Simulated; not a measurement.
# CuSn3Li, PBE: a self-consistent calculation at fixed positions

Program: an electronic-structure code (development build), plane waves with its own PAW datasets. The system is an isolated atom, molecule or cluster in a periodic box.

## Input

Lengths are in Å, energies in eV and positions fractional. Keys for the starting density, mixing and convergence are left out.

```yaml
crystal:
  lattice:
    - [15.965626, 0.0, 0.0]
    - [0.0, 15.965626, 0.0]
    - [0.0, 0.0, 15.965626]
  atoms:
    - { symbol: Cu, position: [0.5, 0.5, 0.5] }
    - { symbol: Sn, position: [0.593682855, 0.406317145, 0.406317145] }
    - { symbol: Sn, position: [0.593682855, 0.593682855, 0.593682855] }
    - { symbol: Sn, position: [0.406317145, 0.593682855, 0.406317145] }
    - { symbol: Li, position: [0.5, 0.5, 0.312634289] }
kpoints:
  mp_grid: { grid: [1, 1, 1], shift: [0.0, 0.0, 0.0] }
magnetization:
  spin_polarized: false
scf:
  occupations: { method: fermi_dirac }
  lower_state_search: "off"
hamiltonian:
  pseudopotentials: { kind: paw }
  xc: pbe
basis:
  ecutwfc: 420
```

## Result

- Free energy: -24896.1717 eV per cell, -4979.2343 eV per atom (its zero depends on the PAW datasets)
- Energy extrapolated to zero smearing: -24896.1255 eV per cell
- Valence electrons: 64
- k-points at the start of the run: 1
- Spin: not polarised

Electrons near each atom are the smooth valence density's integral over a sphere (radii in Å: Cu 1.40, Sn 1.40, Li 1.40). The spheres may overlap, only waves up to 11 Å⁻¹ are summed, and the values aren't ionic charges.

| Atom | Electrons |
|---|---|
| Cu 1 | 18.37 |
| Sn 2 | 12.09 |
| Sn 3 | 12.00 |
| Sn 4 | 12.09 |
| Li 5 | 2.59 |

Long-wave Fourier components of the smooth valence density, as its integral over the cell times exp(-iG·r), in electrons:

| h k l | d, Å | Re | Im |
|---|---|---|---|
| 0 0 1 | 15.966 | -54.1 | -10.2 |
| 0 1 0 | 15.966 | -55.8 | 7.54 |
| 1 0 0 | 15.966 | -55.8 | 7.54 |
| 0 1 1 | 11.289 | 43.4 | 2.56 |
| 0 1 -1 | 11.289 | 51.5 | -14.8 |
| 1 0 1 | 11.289 | 43.4 | 2.56 |
| 1 0 -1 | 11.289 | 51.5 | -14.8 |
| 1 1 0 | 11.289 | 53.2 | -12.3 |
| 1 -1 0 | 11.289 | 44.9 | 0.00 |
| 1 1 1 | 9.218 | -38.8 | -4.15 |
| 1 1 -1 | 9.218 | -52.0 | 24.1 |
| 1 -1 1 | 9.218 | -38.7 | -0.81 |
| 1 -1 -1 | 9.218 | -38.7 | 0.81 |
| 0 0 2 | 7.983 | 31.2 | 13.8 |

This state isn't known to be the ground state.
